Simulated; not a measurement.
# Na16Ag8Sb8, RPBE: a self-consistent calculation at fixed positions

Program: an electronic-structure code (development build), plane waves with its own PAW datasets. The cell is a slab in vacuum. It was generated, and needn't be a real material.

## Input

Lengths are in Å, energies in eV and positions fractional. Keys for the starting density, mixing and convergence are left out.

```yaml
crystal:
  lattice:
    - [6.059265, 0.0, 0.0]
    - [-1.905129, 13.192709, 0.0]
    - [0.0, 0.0, 26.61001781]
  atoms:
    - { symbol: Na, position: [0.978146, 0.52577, 0.36123985] }
    - { symbol: Na, position: [0.019756, 0.126249, 0.45892992] }
    - { symbol: Na, position: [0.038193, 0.727185, 0.55423265] }
    - { symbol: Na, position: [0.091789, 0.326989, 0.65034759] }
    - { symbol: Na, position: [0.039091, 0.167966, 0.3270405] }
    - { symbol: Na, position: [0.061599, 0.764855, 0.42310762] }
    - { symbol: Na, position: [0.092698, 0.369678, 0.51879943] }
    - { symbol: Na, position: [0.111293, 0.961411, 0.61172207] }
    - { symbol: Na, position: [0.699369, 0.907855, 0.39047398] }
    - { symbol: Na, position: [0.723906, 0.51084, 0.48416391] }
    - { symbol: Na, position: [0.745796, 0.112846, 0.58205612] }
    - { symbol: Na, position: [0.788055, 0.704167, 0.67239002] }
    - { symbol: Na, position: [0.349623, 0.384484, 0.39676437] }
    - { symbol: Na, position: [0.399503, 0.982408, 0.48853284] }
    - { symbol: Na, position: [0.403462, 0.58383, 0.5831248] }
    - { symbol: Na, position: [0.436741, 0.188829, 0.68048448] }
    - { symbol: Ag, position: [0.530273, 0.648862, 0.39071598] }
    - { symbol: Ag, position: [0.562809, 0.240705, 0.4876547] }
    - { symbol: Ag, position: [0.58447, 0.846299, 0.58026001] }
    - { symbol: Ag, position: [0.627455, 0.447333, 0.68057143] }
    - { symbol: Ag, position: [0.512204, 0.150722, 0.39273452] }
    - { symbol: Ag, position: [0.55183, 0.749447, 0.48920085] }
    - { symbol: Ag, position: [0.591149, 0.343432, 0.5805346] }
    - { symbol: Ag, position: [0.618499, 0.940577, 0.6788369] }
    - { symbol: Sb, position: [0.785254, 0.713234, 0.31942857] }
    - { symbol: Sb, position: [0.842874, 0.31487, 0.41273884] }
    - { symbol: Sb, position: [0.84943, 0.911093, 0.50559194] }
    - { symbol: Sb, position: [0.890043, 0.512677, 0.60147719] }
    - { symbol: Sb, position: [0.233877, 0.97723, 0.37605942] }
    - { symbol: Sb, position: [0.265667, 0.586265, 0.46574994] }
    - { symbol: Sb, position: [0.286853, 0.177705, 0.562864] }
    - { symbol: Sb, position: [0.327209, 0.779607, 0.65767405] }
kpoints:
  mp_grid: { grid: [3, 2, 1], shift: [0.5, 0.5, 0.0] }
magnetization:
  spin_polarized: false
scf:
  occupations: { method: cold, width: 0.1863 }
  lower_state_search: "off"
hamiltonian:
  pseudopotentials: { kind: paw }
  xc: rpbe
efield:
  axis: 3
  dipole_correction: true
basis:
  ecutwfc: 420
```

## Result

- Free energy: -136564.2630 eV per cell, -4267.6332 eV per atom (its zero depends on the PAW datasets)
- Energy extrapolated to zero smearing: -136564.2520 eV per cell
- Valence electrons: 416
- k-points at the start of the run: 3
- Spin: not polarised

Electrons near each atom are the smooth valence density's integral over a sphere (radii in Å: Na 1.40, Ag 1.40, Sb 1.40). The spheres may overlap, only waves up to 11 Å⁻¹ are summed, and the values aren't ionic charges.

| Atom | Electrons |
|---|---|
| Na 1 | 8.24 |
| Na 2 | 8.27 |
| Na 3 | 8.27 |
| Na 4 | 8.20 |
| Na 5 | 8.17 |
| Na 6 | 8.27 |
| Na 7 | 8.26 |
| Na 8 | 8.24 |
| Na 9 | 8.26 |
| Na 10 | 8.25 |
| Na 11 | 8.24 |
| Na 12 | 8.21 |
| Na 13 | 8.22 |
| Na 14 | 8.28 |
| Na 15 | 8.25 |
| Na 16 | 8.20 |
| Ag 17 | 18.17 |
| Ag 18 | 18.11 |
| Ag 19 | 18.16 |
| Ag 20 | 17.95 |
| Ag 21 | 18.05 |
| Ag 22 | 18.15 |
| Ag 23 | 18.08 |
| Ag 24 | 17.98 |
| Sb 25 | 13.06 |
| Sb 26 | 13.17 |
| Sb 27 | 13.25 |
| Sb 28 | 13.16 |
| Sb 29 | 13.09 |
| Sb 30 | 13.24 |
| Sb 31 | 13.21 |
| Sb 32 | 13.16 |

Long-wave Fourier components of the smooth valence density, as its integral over the cell times exp(-iG·r), in electrons:

| h k l | d, Å | Re | Im |
|---|---|---|---|
| 0 0 1 | 26.610 | -320 | 26.7 |
| 0 0 2 | 13.305 | 115 | -18.5 |
| 0 1 0 | 13.193 | 1.13 | 13.7 |
| 0 1 1 | 11.820 | -0.71 | -9.07 |
| 0 1 -1 | 11.820 | -1.45 | -2.47 |
| 0 1 2 | 9.368 | 2.93 | -4.07 |
| 0 1 -2 | 9.368 | -0.85 | -12.8 |
| 0 0 3 | 8.870 | 42.3 | -15.0 |
| 0 1 3 | 7.361 | -4.85 | 9.83 |
| 0 1 -3 | 7.361 | 1.81 | 13.3 |
| 0 0 4 | 6.652 | -68.6 | 31.2 |
| 0 2 0 | 6.596 | -32.5 | 10.6 |
| 0 2 1 | 6.403 | -18.3 | 6.78 |
| 0 2 -1 | 6.403 | 76.4 | -20.0 |

This state isn't known to be the ground state.
